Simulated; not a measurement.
# S4F4Hg6, a composed functional: a self-consistent calculation at fixed positions

Program: an electronic-structure code (development build), plane waves with its own PAW datasets. The cell is a known structure type with other elements put in, then strained and with its atoms displaced. It was generated, and needn't be a real material.

## Input

Lengths are in Å, energies in eV and positions fractional. Keys for the starting density, mixing and convergence are left out.

```yaml
crystal:
  lattice:
    - [-4.133267, 4.120773, 4.062754]
    - [4.322314, -4.252892, 4.38392]
    - [4.023861, 4.143485, -4.194873]
  atoms:
    - { symbol: S, position: [0.562713, 0.540312, 0.539339] }
    - { symbol: S, position: [0.52248, 0.985663, 0.969015] }
    - { symbol: S, position: [0.977293, 0.48608, 0.96924] }
    - { symbol: S, position: [0.027964, 0.964, 0.475297] }
    - { symbol: F, position: [0.014867, 0.015878, 0.039515] }
    - { symbol: F, position: [0.476208, 0.972209, 0.434038] }
    - { symbol: F, position: [0.47657, 0.498976, 0.98974] }
    - { symbol: F, position: [0.965291, 0.476321, 0.499349] }
    - { symbol: Hg, position: [0.225125, 0.536767, 0.269277] }
    - { symbol: Hg, position: [0.748283, 0.958521, 0.195354] }
    - { symbol: Hg, position: [0.295089, 0.246931, 0.544055] }
    - { symbol: Hg, position: [0.176616, 0.74678, 0.955512] }
    - { symbol: Hg, position: [0.524585, 0.29913, 0.230063] }
    - { symbol: Hg, position: [0.963878, 0.222607, 0.787651] }
kpoints:
  mp_grid: { grid: [3, 3, 3], shift: [0.5, 0.5, 0.5] }
magnetization:
  spin_polarized: false
scf:
  occupations: { method: cold, width: 0.0141 }
  lower_state_search: "off"
hamiltonian:
  pseudopotentials: { kind: paw }
  xc:
    exchange: { pbe: { weight: 1.0, kappa: 1.258, mu: 0.2333 } }
    correlation: pbe
basis:
  ecutwfc: 420
```

## Result

- Free energy: -89952.4122 eV per cell, -6425.1723 eV per atom (its zero depends on the PAW datasets)
- Energy extrapolated to zero smearing: -89952.4122 eV per cell
- Valence electrons: 172
- k-points at the start of the run: 14
- Spin: not polarised

Electrons near each atom are the smooth valence density's integral over a sphere (radii in Å: S 1.32, F 0.96, Hg 1.40). The spheres may overlap, only waves up to 11 Å⁻¹ are summed, and the values aren't ionic charges.

| Atom | Electrons |
|---|---|
| S 1 | 5.55 |
| S 2 | 5.94 |
| S 3 | 7.04 |
| S 4 | 5.75 |
| F 5 | 6.64 |
| F 6 | 6.63 |
| F 7 | 6.63 |
| F 8 | 6.63 |
| Hg 9 | 18.81 |
| Hg 10 | 19.07 |
| Hg 11 | 18.86 |
| Hg 12 | 18.84 |
| Hg 13 | 18.75 |
| Hg 14 | 19.04 |

Long-wave Fourier components of the smooth valence density, as its integral over the cell times exp(-iG·r), in electrons:

| h k l | d, Å | Re | Im |
|---|---|---|---|
| 0 1 0 | 6.067 | -2.51 | -23.6 |
| 0 1 -1 | 5.995 | -1.19 | 22.9 |
| 1 -1 0 | 5.943 | -0.07 | 19.5 |
| 1 0 0 | 5.813 | 5.25 | -24.1 |
| 1 0 -1 | 5.803 | 6.66 | -21.9 |
| 0 0 1 | 5.795 | 10.2 | -26.0 |
| 1 1 -1 | 4.219 | -15.9 | 8.45 |
| 1 -1 -1 | 4.169 | -16.8 | 7.57 |
| 1 -1 1 | 4.130 | -14.6 | 6.51 |
| 0 2 -1 | 3.531 | -14.6 | 34.4 |
| 1 -2 0 | 3.506 | 11.9 | 33.8 |
| 1 -2 1 | 3.480 | -12.0 | -32.7 |
| 1 1 0 | 3.426 | 7.45 | 30.0 |
| 0 1 1 | 3.409 | 12.3 | 22.0 |

This state isn't known to be the ground state.
